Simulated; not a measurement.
# Cl6HfTe4, a composed functional: a self-consistent calculation at fixed positions

Program: an electronic-structure code (development build), plane waves with its own PAW datasets. The cell is a known structure type with other elements put in, at an estimated volume, with no exact symmetry. It was generated, and needn't be a real material.

## Input

Lengths are in Å, energies in eV and positions fractional. Keys for the starting density, mixing and convergence are left out.

```yaml
crystal:
  lattice:
    - [7.06196929, 0.11243699, -0.07040275]
    - [0.7657619, 6.7984949, -0.18093923]
    - [1.98394502, 1.85009092, 7.41866976]
  atoms:
    - { symbol: Cl, position: [0.131746, 0.645873, 0.110608] }
    - { symbol: Cl, position: [0.885326, 0.347313, 0.883681] }
    - { symbol: Hf, position: [0.998189, 0.008841, 9.2e-05] }
    - { symbol: Cl, position: [0.224976, 0.019021, 0.699388] }
    - { symbol: Cl, position: [0.790457, 0.975431, 0.30892] }
    - { symbol: Cl, position: [0.279618, 0.127882, 0.082912] }
    - { symbol: Cl, position: [0.735435, 0.880517, 0.910232] }
    - { symbol: Te, position: [0.506185, 0.416544, 0.28795] }
    - { symbol: Te, position: [0.498593, 0.590919, 0.717153] }
    - { symbol: Te, position: [0.277015, 0.683401, 0.454207] }
    - { symbol: Te, position: [0.711343, 0.321354, 0.548306] }
kpoints:
  mp_grid: { grid: [3, 3, 3], shift: [0.5, 0.5, 0.0] }
magnetization:
  spin_polarized: false
scf:
  occupations: { method: fermi_dirac }
  lower_state_search: "off"
hamiltonian:
  pseudopotentials: { kind: paw }
  xc:
    exchange: { pbe: { weight: 1.0, kappa: 0.552, mu: 0.1475 } }
    correlation: pbesol
basis:
  ecutwfc: 420
```

## Result

- Free energy: -49709.8706 eV per cell, -4519.0791 eV per atom (its zero depends on the PAW datasets)
- Energy extrapolated to zero smearing: -49709.8681 eV per cell
- Valence electrons: 132
- k-points at the start of the run: 14
- Spin: not polarised

Electrons near each atom are the smooth valence density's integral over a sphere (radii in Å: Cl 1.28, Hf 1.40, Te 1.40). The spheres may overlap, only waves up to 11 Å⁻¹ are summed, and the values aren't ionic charges.

| Atom | Electrons |
|---|---|
| Cl 1 | 6.17 |
| Cl 2 | 6.22 |
| Hf 3 | 23.88 |
| Cl 4 | 6.19 |
| Cl 5 | 6.19 |
| Cl 6 | 6.17 |
| Cl 7 | 6.19 |
| Te 8 | 14.00 |
| Te 9 | 13.98 |
| Te 10 | 13.96 |
| Te 11 | 14.01 |

Long-wave Fourier components of the smooth valence density, as its integral over the cell times exp(-iG·r), in electrons:

| h k l | d, Å | Re | Im |
|---|---|---|---|
| 0 0 1 | 7.482 | 6.22 | 0.80 |
| 1 0 0 | 6.828 | -0.77 | -0.08 |
| 0 1 0 | 6.632 | 1.48 | -0.74 |
| 1 0 1 | 5.720 | 30.4 | -0.65 |
| 0 1 1 | 5.588 | 33.2 | -1.27 |
| 1 1 0 | 4.945 | 61.7 | -0.70 |
| 1 1 1 | 4.912 | 14.3 | -1.74 |
| 1 -1 0 | 4.590 | 21.7 | 0.99 |
| 1 0 -1 | 4.562 | 41.9 | -0.04 |
| 0 1 -1 | 4.510 | 36.5 | -2.03 |
| 1 -1 1 | 3.918 | 24.9 | 2.18 |
| 1 -1 -1 | 3.907 | 34.0 | 2.86 |
| 0 0 2 | 3.741 | 16.5 | 0.91 |
| 1 0 2 | 3.642 | 26.2 | 0.28 |

This state isn't known to be the ground state.
